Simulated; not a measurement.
# Li2Os2P2F2, a composed functional: a self-consistent calculation at fixed positions

Program: an electronic-structure code (development build), plane waves with its own PAW datasets. The cell is a known structure type with other elements put in, at an estimated volume. It was generated, and needn't be a real material.

## Input

Lengths are in Å, energies in eV and positions fractional. Keys for the starting density, mixing and convergence are left out.

```yaml
crystal:
  lattice:
    - [3.638084, 0.0, 0.0]
    - [0.0, 3.638084, 0.0]
    - [0.0, 0.0, 8.278179]
  atoms:
    - { symbol: Li, position: [0.25, 0.25, 0.33177] }
    - { symbol: Li, position: [0.75, 0.75, 0.66823] }
    - { symbol: Os, position: [0.25, 0.75, 0.0] }
    - { symbol: Os, position: [0.75, 0.25, 0.0] }
    - { symbol: P, position: [0.75, 0.75, 0.1491] }
    - { symbol: P, position: [0.25, 0.25, 0.8509] }
    - { symbol: F, position: [0.25, 0.75, 0.5] }
    - { symbol: F, position: [0.75, 0.25, 0.5] }
kpoints:
  mp_grid: { grid: [5, 5, 2], shift: [0.0, 0.0, 0.0] }
magnetization:
  spin_polarized: false
scf:
  occupations: { method: cold, width: 0.0926 }
  lower_state_search: "off"
hamiltonian:
  pseudopotentials: { kind: paw }
  xc: { exchange: r2scan, correlation: pbe }
basis:
  ecutwfc: 500
```

## Result

- Free energy: -26339.7024 eV per cell, -3292.4628 eV per atom (its zero depends on the PAW datasets)
- Energy extrapolated to zero smearing: -26339.7020 eV per cell
- Valence electrons: 62
- k-points at the start of the run: 12
- Spin: not polarised

Electrons near each atom are the smooth valence density's integral over a sphere (radii in Å: Li 1.40, Os 1.40, P 1.39, F 0.96). The spheres may overlap, only waves up to 11 Å⁻¹ are summed, and the values aren't ionic charges.

| Atom | Electrons |
|---|---|
| Li 1 | 2.50 |
| Li 2 | 2.50 |
| Os 3 | 16.02 |
| Os 4 | 16.02 |
| P 5 | 5.93 |
| P 6 | 5.93 |
| F 7 | 6.65 |
| F 8 | 6.65 |

Long-wave Fourier components of the smooth valence density, as its integral over the cell times exp(-iG·r), in electrons:

| h k l | d, Å | Re | Im |
|---|---|---|---|
| 0 0 1 | 8.278 | 18.1 | 0.00 |
| 0 0 2 | 4.139 | 32.5 | 0.00 |
| 0 1 1 | 3.331 | 0.18 | 0.00 |
| 0 1 -1 | 3.331 | -0.18 | 0.00 |
| 1 0 1 | 3.331 | 0.18 | 0.00 |
| 1 0 -1 | 3.331 | -0.18 | 0.00 |
| 0 0 3 | 2.759 | 6.87 | 0.00 |
| 0 1 2 | 2.733 | 5.77 | 0.00 |
| 0 1 -2 | 2.733 | -5.77 | 0.00 |
| 1 0 2 | 2.733 | 5.77 | 0.00 |
| 1 0 -2 | 2.733 | -5.77 | 0.00 |
| 1 1 0 | 2.572 | 19.7 | 0.00 |
| 1 -1 0 | 2.572 | -19.7 | 0.00 |
| 1 1 1 | 2.457 | 5.12 | 0.00 |

This state isn't known to be the ground state.
